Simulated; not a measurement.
# LaIn3Zr, PBE: a self-consistent calculation at fixed positions

Program: an electronic-structure code (development build), plane waves with its own PAW datasets. The cell is a known structure type with other elements put in, at an estimated volume, with no exact symmetry. It was generated, and needn't be a real material.

## Input

Lengths are in Å, energies in eV and positions fractional. Keys for the starting density, mixing and convergence are left out.

```yaml
crystal:
  lattice:
    - [-0.10884426, 4.7000881, 0.05251261]
    - [4.72665754, -0.10884426, 0.04575313]
    - [2.2472988, 2.2249123, -6.43050809]
  atoms:
    - { symbol: La, position: [0.961111, 0.014196, 0.027231] }
    - { symbol: In, position: [0.6385, 0.606654, 0.778277] }
    - { symbol: In, position: [0.416823, 0.407616, 0.190493] }
    - { symbol: In, position: [0.750013, 0.250443, 0.514442] }
    - { symbol: Zr, position: [0.216007, 0.781212, 0.491818] }
kpoints:
  mp_grid: { grid: [4, 4, 3], shift: [0.5, 0.5, 0.0] }
magnetization:
  spin_polarized: false
scf:
  occupations: { method: fermi_dirac }
  lower_state_search: "off"
hamiltonian:
  pseudopotentials: { kind: paw }
  xc: pbe
basis:
  ecutwfc: 420
```

## Result

- Free energy: -27228.4771 eV per cell, -5445.6954 eV per atom (its zero depends on the PAW datasets)
- Energy extrapolated to zero smearing: -27228.4104 eV per cell
- Valence electrons: 62
- k-points at the start of the run: 24
- Spin: not polarised

Electrons near each atom are the smooth valence density's integral over a sphere (radii in Å: La 1.40, In 1.40, Zr 1.40). The spheres may overlap, only waves up to 11 Å⁻¹ are summed, and the values aren't ionic charges.

| Atom | Electrons |
|---|---|
| La 1 | 8.11 |
| In 2 | 11.65 |
| In 3 | 11.61 |
| In 4 | 11.47 |
| Zr 5 | 9.88 |

Long-wave Fourier components of the smooth valence density, as its integral over the cell times exp(-iG·r), in electrons:

| h k l | d, Å | Re | Im |
|---|---|---|---|
| 0 0 1 | 6.478 | -6.79 | -0.36 |
| 0 1 0 | 4.465 | -7.91 | -1.50 |
| 1 0 0 | 4.447 | -6.83 | 5.87 |
| 0 1 1 | 4.408 | -9.47 | -0.99 |
| 1 0 1 | 4.383 | -12.9 | -0.01 |
| 1 -1 0 | 3.410 | 6.60 | -3.31 |
| 1 1 1 | 3.255 | 6.09 | -1.73 |
| 0 0 2 | 3.239 | 4.84 | -5.02 |
| 0 1 -1 | 3.219 | 7.58 | 1.61 |
| 1 0 -1 | 3.215 | 10.0 | -1.89 |
| 0 1 2 | 3.155 | 8.98 | -2.62 |
| 1 0 2 | 3.143 | 12.6 | 1.72 |
| 1 -1 -1 | 3.020 | 19.5 | 4.01 |
| 1 -1 1 | 3.015 | 21.9 | 2.47 |

This state isn't known to be the ground state.
